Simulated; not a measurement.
# YGa4Ti2, r2SCAN: a self-consistent calculation at fixed positions

Program: an electronic-structure code (development build), plane waves with its own PAW datasets. The cell matches entry 1522456 of the Crystallography Open Database, at 0.993 times its volume per atom.

## Input

Lengths are in Å, energies in eV and positions fractional. Keys for the starting density, mixing and convergence are left out.

```yaml
crystal:
  lattice:
    - [-3.348453, 3.348453, 2.735834]
    - [3.348453, -3.348453, 2.735834]
    - [3.348453, 3.348453, -2.735834]
  atoms:
    - { symbol: "Y", position: [0.0, 0.0, 0.0] }
    - { symbol: Ga, position: [0.303, 0.303, 0.606] }
    - { symbol: Ga, position: [0.303, 0.697, 0.0] }
    - { symbol: Ga, position: [0.697, 0.697, 0.394] }
    - { symbol: Ga, position: [0.697, 0.303, 0.0] }
    - { symbol: Ti, position: [0.75, 0.25, 0.5] }
    - { symbol: Ti, position: [0.25, 0.75, 0.5] }
kpoints:
  mp_grid: { grid: [4, 4, 4], shift: [0.5, 0.5, 0.5] }
magnetization:
  spin_polarized: false
scf:
  occupations: { method: fermi_dirac, width: 0.1385 }
  lower_state_search: "off"
hamiltonian:
  pseudopotentials: { kind: paw }
  xc: r2scan
basis:
  ecutwfc: 500
```

## Result

- Free energy: -24033.9657 eV per cell, -3433.4237 eV per atom (its zero depends on the PAW datasets)
- Energy extrapolated to zero smearing: -24033.8089 eV per cell
- Valence electrons: 87
- k-points at the start of the run: 11
- Spin: not polarised

Electrons near each atom are the smooth valence density's integral over a sphere (radii in Å: Y 1.40, Ga 1.40, Ti 1.40). The spheres may overlap, only waves up to 11 Å⁻¹ are summed, and the values aren't ionic charges.

| Atom | Electrons |
|---|---|
| Y 1 | 8.84 |
| Ga 2 | 12.26 |
| Ga 3 | 12.26 |
| Ga 4 | 12.26 |
| Ga 5 | 12.26 |
| Ti 6 | 10.87 |
| Ti 7 | 10.87 |

Long-wave Fourier components of the smooth valence density, as its integral over the cell times exp(-iG·r), in electrons:

| h k l | d, Å | Re | Im |
|---|---|---|---|
| 0 0 1 | 4.735 | -6.73 | 0.00 |
| 1 -1 0 | 4.735 | -6.73 | 0.00 |
| 0 1 0 | 4.237 | -6.60 | 0.00 |
| 0 1 -1 | 4.237 | -6.60 | 0.00 |
| 1 0 0 | 4.237 | -6.60 | 0.00 |
| 1 0 -1 | 4.237 | -6.60 | 0.00 |
| 1 -1 1 | 3.349 | -8.67 | 0.00 |
| 1 -1 -1 | 3.349 | -8.67 | 0.00 |
| 1 1 -1 | 2.736 | 26.2 | 0.00 |
| 0 1 1 | 2.627 | 13.0 | 0.00 |
| 0 1 -2 | 2.627 | 13.0 | 0.00 |
| 1 0 1 | 2.627 | 13.0 | 0.00 |
| 1 0 -2 | 2.627 | 13.0 | 0.00 |
| 1 -2 0 | 2.627 | 13.0 | 0.00 |

This state isn't known to be the ground state.
